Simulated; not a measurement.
# Pr2Al2Si2, PBE: a self-consistent calculation at fixed positions

Program: an electronic-structure code (development build), plane waves with its own PAW datasets. The cell is a known structure type with other elements put in, at an estimated volume. It was generated, and needn't be a real material.

## Input

Lengths are in Å, energies in eV and positions fractional. Keys for the starting density, mixing and convergence are left out.

```yaml
crystal:
  lattice:
    - [0.0, 4.265804, 0.0]
    - [4.265804, 0.0, 0.0]
    - [2.132902, 2.132902, -7.341849]
  atoms:
    - { symbol: Pr, position: [0.5829, 0.5829, 0.8342] }
    - { symbol: Pr, position: [0.3329, 0.8329, 0.3342] }
    - { symbol: Al, position: [0.1686, 0.1686, 0.6628] }
    - { symbol: Al, position: [0.9186, 0.4186, 0.1628] }
    - { symbol: Si, position: [0.0, 0.0, 0.0] }
    - { symbol: Si, position: [0.75, 0.25, 0.5] }
kpoints:
  mp_grid: { grid: [5, 5, 3], shift: [0.5, 0.5, 0.5] }
magnetization:
  spin_polarized: false
scf:
  occupations: { method: fermi_dirac, width: 0.0401 }
  lower_state_search: "off"
hamiltonian:
  pseudopotentials: { kind: paw }
  xc: pbe
basis:
  ecutwfc: 420
```

## Result

- Free energy: -16217.9814 eV per cell, -2702.9969 eV per atom (its zero depends on the PAW datasets)
- Energy extrapolated to zero smearing: -16217.8818 eV per cell
- Valence electrons: 40
- k-points at the start of the run: 24
- Spin: not polarised

Electrons near each atom are the smooth valence density's integral over a sphere (radii in Å: Pr 1.40, Al 1.40, Si 1.40). The spheres may overlap, only waves up to 11 Å⁻¹ are summed, and the values aren't ionic charges.

| Atom | Electrons |
|---|---|
| Pr 1 | 10.39 |
| Pr 2 | 10.39 |
| Al 3 | 2.28 |
| Al 4 | 2.28 |
| Si 5 | 3.41 |
| Si 6 | 3.41 |

Long-wave Fourier components of the smooth valence density, as its integral over the cell times exp(-iG·r), in electrons:

| h k l | d, Å | Re | Im |
|---|---|---|---|
| 0 1 0 | 4.096 | -1.38 | 7.09 |
| 0 1 1 | 4.096 | -1.38 | -7.09 |
| 1 0 0 | 4.096 | -7.09 | -1.38 |
| 1 0 1 | 4.096 | -7.09 | 1.38 |
| 0 0 2 | 3.671 | -4.42 | 10.6 |
| 0 1 2 | 3.216 | -5.46 | -6.67 |
| 0 1 -1 | 3.216 | -5.46 | 6.67 |
| 1 0 2 | 3.216 | 6.67 | -5.46 |
| 1 0 -1 | 3.216 | 6.67 | 5.46 |
| 1 1 0 | 2.790 | 6.35 | -9.09 |
| 1 1 2 | 2.790 | 6.35 | 9.09 |
| 1 -1 1 | 2.790 | 6.35 | 9.09 |
| 1 -1 -1 | 2.790 | 6.35 | -9.09 |
| 0 1 3 | 2.419 | 5.81 | 1.75 |

This state isn't known to be the ground state.
